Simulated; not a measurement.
# Se2Au3CsLi4Cl4, r2SCAN: a self-consistent calculation at fixed positions

Program: an electronic-structure code (development build), plane waves with its own PAW datasets. The cell is a stack of two films. It was generated, and needn't be a real material.

## Input

Lengths are in Å, energies in eV and positions fractional. Keys for the starting density, mixing and convergence are left out.

```yaml
crystal:
  lattice:
    - [6.648781, -0.100042, -0.054341]
    - [0.070472, -5.450813, 0.026898]
    - [-0.06845, -0.040221, 8.51849]
  atoms:
    - { symbol: Se, position: [0.840781, 0.826201, 0.090313] }
    - { symbol: Se, position: [0.368482, 0.154367, 0.259796] }
    - { symbol: Au, position: [0.329138, 0.472961, 0.442724] }
    - { symbol: Au, position: [0.128507, 0.463737, 0.168646] }
    - { symbol: Au, position: [0.633758, 0.458536, 0.197478] }
    - { symbol: Cs, position: [0.863813, 0.957979, 0.433247] }
    - { symbol: Li, position: [0.338376, 0.932, 0.783672] }
    - { symbol: Li, position: [0.810752, 0.935261, 0.779896] }
    - { symbol: Li, position: [0.288012, 0.427663, 0.804297] }
    - { symbol: Li, position: [0.848351, 0.461817, 0.785684] }
    - { symbol: Cl, position: [0.573671, 0.21207, 0.649164] }
    - { symbol: Cl, position: [0.085558, 0.209494, 0.63211] }
    - { symbol: Cl, position: [0.065561, 0.714771, 0.914599] }
    - { symbol: Cl, position: [0.583619, 0.68346, 0.882587] }
kpoints:
  mp_grid: { grid: [3, 4, 2], shift: [0.0, 0.5, 0.5] }
magnetization:
  spin_polarized: false
scf:
  occupations: { method: fermi_dirac }
  lower_state_search: "off"
hamiltonian:
  pseudopotentials: { kind: paw }
  xc: r2scan
basis:
  ecutwfc: 500
```

## Result

- Free energy: -61294.5528 eV per cell, -4378.1823 eV per atom (its zero depends on the PAW datasets)
- Energy extrapolated to zero smearing: -61294.4817 eV per cell
- Valence electrons: 138
- k-points at the start of the run: 12
- Spin: not polarised

Electrons near each atom are the smooth valence density's integral over a sphere (radii in Å: Se 1.40, Au 1.40, Cs 1.40, Li 1.40, Cl 1.28). The spheres may overlap, only waves up to 11 Å⁻¹ are summed, and the values aren't ionic charges.

| Atom | Electrons |
|---|---|
| Se 1 | 15.24 |
| Se 2 | 15.23 |
| Au 3 | 17.92 |
| Au 4 | 17.89 |
| Au 5 | 17.81 |
| Cs 6 | 6.80 |
| Li 7 | 2.81 |
| Li 8 | 2.99 |
| Li 9 | 2.83 |
| Li 10 | 2.89 |
| Cl 11 | 6.31 |
| Cl 12 | 6.36 |
| Cl 13 | 6.48 |
| Cl 14 | 6.38 |

Long-wave Fourier components of the smooth valence density, as its integral over the cell times exp(-iG·r), in electrons:

| h k l | d, Å | Re | Im |
|---|---|---|---|
| 0 0 1 | 8.517 | 7.29 | -37.2 |
| 1 0 0 | 6.646 | -4.78 | -7.81 |
| 0 1 0 | 5.449 | -28.0 | -7.99 |
| 1 0 -1 | 5.282 | 19.3 | 12.0 |
| 1 0 1 | 5.199 | 6.59 | 24.2 |
| 0 1 1 | 4.611 | -12.5 | 42.4 |
| 0 1 -1 | 4.569 | 7.49 | 3.91 |
| 1 1 0 | 4.273 | -13.7 | 31.8 |
| 0 0 2 | 4.259 | -19.3 | -14.9 |
| 1 -1 0 | 4.157 | 28.8 | -0.53 |
| 1 1 -1 | 3.824 | -25.8 | -15.7 |
| 1 1 1 | 3.815 | 1.44 | 6.06 |
| 1 -1 -1 | 3.762 | 6.68 | 1.29 |
| 1 -1 1 | 3.710 | -11.5 | -24.5 |

This state isn't known to be the ground state.
